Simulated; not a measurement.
# F5Bi, a composed functional: a self-consistent calculation at fixed positions

Program: an electronic-structure code (development build), plane waves with its own PAW datasets. The cell is strained, with displaced atoms. It was generated, and needn't be a real material.

## Input

Lengths are in Å, energies in eV and positions fractional. Keys for the starting density, mixing and convergence are left out.

```yaml
crystal:
  lattice:
    - [0.057089, 0.028144, 4.275816]
    - [3.208257, -3.225939, 2.16043]
    - [3.230614, 3.305386, -2.07159]
  atoms:
    - { symbol: F, position: [0.052391, 0.123523, 0.351515] }
    - { symbol: F, position: [0.248583, 0.627295, 0.166605] }
    - { symbol: F, position: [0.888319, 0.841502, 0.609355] }
    - { symbol: F, position: [0.700421, 0.401021, 0.806932] }
    - { symbol: Bi, position: [0.01391, 0.980573, 0.006593] }
    - { symbol: F, position: [0.50181, 0.006482, 0.995612] }
kpoints:
  mp_grid: { grid: [5, 4, 4], shift: [0.0, 0.0, 0.0] }
magnetization:
  spin_polarized: false
scf:
  occupations: { method: fermi_dirac }
  lower_state_search: "off"
hamiltonian:
  pseudopotentials: { kind: paw }
  xc: { exchange: r2scan, correlation: pbesol }
basis:
  ecutwfc: 500
```

## Result

- Free energy: -16477.8808 eV per cell, -2746.3135 eV per atom (its zero depends on the PAW datasets)
- Energy extrapolated to zero smearing: -16477.8808 eV per cell
- Valence electrons: 50
- k-points at the start of the run: 42
- Spin: not polarised

Electrons near each atom are the smooth valence density's integral over a sphere (radii in Å: F 0.96, Bi 1.40). The spheres may overlap, only waves up to 11 Å⁻¹ are summed, and the values aren't ionic charges.

| Atom | Electrons |
|---|---|
| F 1 | 6.90 |
| F 2 | 6.86 |
| F 3 | 6.73 |
| F 4 | 6.66 |
| Bi 5 | 13.92 |
| F 6 | 6.78 |

Long-wave Fourier components of the smooth valence density, as the integral over the cell of the density times exp(-iG·r), in electrons:

| h k l | d, Å | Re | Im |
|---|---|---|---|
| 0 0 1 | 4.650 | 13.6 | -0.79 |
| 0 1 0 | 4.539 | 15.0 | 2.71 |
| 1 1 0 | 3.606 | 14.1 | 1.87 |
| 1 0 0 | 3.602 | 11.4 | 0.96 |
| 1 1 -1 | 3.560 | 6.86 | 2.38 |
| 1 0 -1 | 3.517 | 9.90 | 0.41 |
| 0 1 -1 | 3.279 | 5.01 | 2.74 |
| 0 1 1 | 3.218 | 5.90 | -2.06 |
| 1 0 1 | 2.456 | -16.4 | -5.90 |
| 1 1 1 | 2.444 | 2.64 | -1.89 |
| 1 1 -2 | 2.402 | -17.5 | 1.60 |
| 1 2 0 | 2.398 | -13.9 | -0.90 |
| 1 2 -1 | 2.397 | 6.08 | 4.75 |
| 1 -1 0 | 2.395 | 4.94 | -1.96 |

This state isn't known to be the ground state.
